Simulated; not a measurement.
# PrNi2Si2, r2SCAN: a self-consistent calculation at fixed positions

Program: an electronic-structure code (development build), plane waves with its own PAW datasets. The cell matches entry 1537830 of the Crystallography Open Database, at 1.020 times its volume per atom.

## Input

Lengths are in Å, energies in eV and positions fractional. Keys for the starting density, mixing and convergence are left out.

```yaml
crystal:
  lattice:
    - [-2.03472116, 2.03472116, 4.84095544]
    - [2.03472116, -2.03472116, 4.84095544]
    - [2.03472116, 2.03472116, -4.84095544]
  atoms:
    - { symbol: Pr, position: [0.0, 0.0, 0.0] }
    - { symbol: Ni, position: [0.75, 0.25, 0.5] }
    - { symbol: Ni, position: [0.25, 0.75, 0.5] }
    - { symbol: Si, position: [0.371, 0.371, 0.0] }
    - { symbol: Si, position: [0.629, 0.629, 0.0] }
kpoints:
  mp_grid: { grid: [5, 5, 6], shift: [0.0, 0.0, 0.0] }
magnetization:
  spin_polarized: false
scf:
  occupations: { method: fermi_dirac, width: 0.0273 }
  lower_state_search: standard
hamiltonian:
  pseudopotentials: { kind: paw }
  xc: r2scan
basis:
  ecutwfc: 500
```

## Result

- Free energy: -19920.1181 eV per cell, -3984.0236 eV per atom (its zero depends on the PAW datasets)
- Energy extrapolated to zero smearing: -19920.1056 eV per cell
- Valence electrons: 57
- k-points at the start of the run: 48
- Spin: not polarised

Electrons near each atom are the smooth valence density's integral over a sphere (radii in Å: Pr 1.40, Ni 1.38, Si 1.40). The spheres may overlap, only waves up to 11 Å⁻¹ are summed, and the values aren't ionic charges.

| Atom | Electrons |
|---|---|
| Pr 1 | 10.40 |
| Ni 2 | 17.90 |
| Ni 3 | 17.90 |
| Si 4 | 3.60 |
| Si 5 | 3.60 |

Long-wave Fourier components of the smooth valence density, as its integral over the cell times exp(-iG·r), in electrons:

| h k l | d, Å | Re | Im |
|---|---|---|---|
| 1 1 -1 | 4.841 | -23.3 | 0.00 |
| 0 1 0 | 3.752 | 4.82 | 0.00 |
| 0 1 -1 | 3.752 | 4.82 | 0.00 |
| 1 0 0 | 3.752 | 4.82 | 0.00 |
| 1 0 -1 | 3.752 | 4.82 | 0.00 |
| 0 0 1 | 2.877 | -19.8 | 0.00 |
| 1 -1 0 | 2.877 | -19.8 | 0.00 |
| 1 2 -2 | 2.529 | 5.00 | 0.00 |
| 1 2 -1 | 2.529 | 5.00 | 0.00 |
| 2 1 -2 | 2.529 | 5.00 | 0.00 |
| 2 1 -1 | 2.529 | 5.00 | 0.00 |
| 0 2 -1 | 2.474 | 28.4 | 0.00 |
| 1 1 0 | 2.474 | 28.4 | 0.00 |
| 1 1 -2 | 2.474 | 28.4 | 0.00 |

This state isn't known to be the ground state.
